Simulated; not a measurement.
# H6TiK2, r2SCAN: a self-consistent calculation at fixed positions

Program: an electronic-structure code (development build), plane waves with its own PAW datasets. The cell is disordered. It was generated, and needn't be a real material.

## Input

Lengths are in Å, energies in eV and positions fractional. Keys for the starting density, mixing and convergence are left out.

```yaml
crystal:
  lattice:
    - [5.061804, -0.100781, -0.088541]
    - [0.247691, 5.199422, 1.531127]
    - [-0.329793, 0.326232, 4.910731]
  atoms:
    - { symbol: H, position: [0.185922, 0.308773, 0.165999] }
    - { symbol: H, position: [0.614975, 0.404417, 0.501563] }
    - { symbol: H, position: [0.959427, 0.029173, 0.091747] }
    - { symbol: H, position: [0.102187, 0.881882, 0.632808] }
    - { symbol: H, position: [0.640315, 0.664616, 0.682166] }
    - { symbol: H, position: [0.480295, 0.851456, 0.699623] }
    - { symbol: Ti, position: [0.697928, 0.365044, 0.08812] }
    - { symbol: K, position: [0.41498, 0.837698, 0.207129] }
    - { symbol: K, position: [0.093342, 0.329932, 0.635933] }
kpoints:
  mp_grid: { grid: [4, 4, 4], shift: [0.0, 0.0, 0.5] }
magnetization:
  spin_polarized: false
scf:
  occupations: { method: fermi_dirac }
  lower_state_search: "off"
hamiltonian:
  pseudopotentials: { kind: paw }
  xc: r2scan
basis:
  ecutwfc: 500
```

## Result

- Free energy: -5679.5119 eV per cell, -631.0569 eV per atom (its zero depends on the PAW datasets)
- Energy extrapolated to zero smearing: -5679.4063 eV per cell
- Valence electrons: 36
- k-points at the start of the run: 32
- Spin: not polarised

Electrons near each atom are the smooth valence density's integral over a sphere (radii in Å: H 0.66, Ti 1.40, K 1.40). The spheres may overlap, only waves up to 11 Å⁻¹ are summed, and the values aren't ionic charges.

| Atom | Electrons |
|---|---|
| H 1 | 0.59 |
| H 2 | 0.61 |
| H 3 | 0.59 |
| H 4 | 0.55 |
| H 5 | 0.59 |
| H 6 | 0.52 |
| Ti 7 | 10.42 |
| K 8 | 7.91 |
| K 9 | 7.92 |

Long-wave Fourier components of the smooth valence density, as its integral over the cell times exp(-iG·r), in electrons:

| h k l | d, Å | Re | Im |
|---|---|---|---|
| 0 1 0 | 5.093 | -5.45 | -6.91 |
| 1 0 0 | 5.038 | -3.25 | 1.66 |
| 0 0 1 | 4.614 | 4.31 | -5.27 |
| 0 1 1 | 4.218 | 2.26 | -3.55 |
| 1 1 0 | 3.683 | 3.41 | -13.1 |
| 1 0 -1 | 3.583 | -8.21 | -1.22 |
| 1 -1 0 | 3.488 | -6.55 | 1.31 |
| 1 -1 -1 | 3.309 | 0.07 | -13.2 |
| 1 0 1 | 3.246 | -2.03 | 14.7 |
| 1 1 1 | 3.164 | 4.46 | -8.43 |
| 0 1 -1 | 2.951 | -3.37 | 0.10 |
| 1 1 -1 | 2.658 | 10.1 | 4.43 |
| 0 2 1 | 2.648 | 4.70 | 3.27 |
| 0 2 0 | 2.546 | -5.00 | 15.2 |

This state isn't known to be the ground state.
